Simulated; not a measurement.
# O6NbTbCs2, a composed functional: a self-consistent calculation at fixed positions

Program: an electronic-structure code (development build), plane waves with its own PAW datasets. The cell is disordered. It was generated, and needn't be a real material.

## Input

Lengths are in Å, energies in eV and positions fractional. Keys for the starting density, mixing and convergence are left out.

```yaml
crystal:
  lattice:
    - [5.721252, -0.056702, -0.481678]
    - [0.052089, 5.247553, -0.443208]
    - [1.056951, -1.370016, 6.61499]
  atoms:
    - { symbol: O, position: [0.840627, 0.465663, 0.017504] }
    - { symbol: O, position: [0.646612, 0.447353, 0.41378] }
    - { symbol: Nb, position: [0.028632, 0.489706, 0.499276] }
    - { symbol: Tb, position: [0.414817, 0.848906, 0.426045] }
    - { symbol: Cs, position: [0.072323, 0.033713, 0.072691] }
    - { symbol: Cs, position: [0.450299, 0.450798, 0.801309] }
    - { symbol: O, position: [0.551316, 0.027345, 0.951689] }
    - { symbol: O, position: [0.60214, 0.09784, 0.204823] }
    - { symbol: O, position: [0.832504, 0.737984, 0.772229] }
    - { symbol: O, position: [0.71473, 0.995766, 0.717011] }
kpoints:
  mp_grid: { grid: [3, 4, 3], shift: [0.5, 0.0, 0.0] }
magnetization:
  spin_polarized: false
scf:
  occupations: { method: fermi_dirac }
  lower_state_search: standard
hamiltonian:
  pseudopotentials: { kind: paw }
  xc: { exchange: r2scan, correlation: pbe }
basis:
  ecutwfc: 500
```

## Result

- Free energy: -29278.3440 eV per cell, -2927.8344 eV per atom (its zero depends on the PAW datasets)
- Energy extrapolated to zero smearing: -29278.1815 eV per cell
- Valence electrons: 86
- k-points at the start of the run: 19
- Spin: not polarised

Electrons near each atom are the smooth valence density's integral over a sphere (radii in Å: O 0.95, Nb 1.40, Tb 1.40, Cs 1.40). The spheres may overlap, only waves up to 11 Å⁻¹ are summed, and the values aren't ionic charges.

| Atom | Electrons |
|---|---|
| O 1 | 5.37 |
| O 2 | 5.49 |
| Nb 3 | 11.01 |
| Tb 4 | 16.68 |
| Cs 5 | 6.74 |
| Cs 6 | 6.74 |
| O 7 | 5.43 |
| O 8 | 5.42 |
| O 9 | 5.49 |
| O 10 | 5.44 |

Long-wave Fourier components of the smooth valence density, as its integral over the cell times exp(-iG·r), in electrons:

| h k l | d, Å | Re | Im |
|---|---|---|---|
| 0 0 1 | 6.544 | -9.81 | -0.22 |
| 1 0 0 | 5.723 | -12.2 | 10.0 |
| 0 1 0 | 5.054 | 3.22 | 7.29 |
| 0 1 -1 | 4.687 | 11.6 | -6.67 |
| 1 0 1 | 4.490 | -1.96 | 12.8 |
| 1 0 -1 | 4.147 | 11.8 | 4.22 |
| 1 1 0 | 3.845 | -11.5 | -6.28 |
| 1 -1 0 | 3.735 | -20.4 | 0.66 |
| 1 -1 1 | 3.681 | 10.4 | 5.80 |
| 1 1 -1 | 3.574 | 16.3 | 14.5 |
| 0 1 1 | 3.547 | 4.48 | -14.7 |
| 0 0 2 | 3.272 | 12.6 | 12.0 |
| 0 1 -2 | 3.185 | 0.74 | 4.57 |
| 1 1 1 | 3.105 | -10.9 | 4.24 |

This state isn't known to be the ground state.
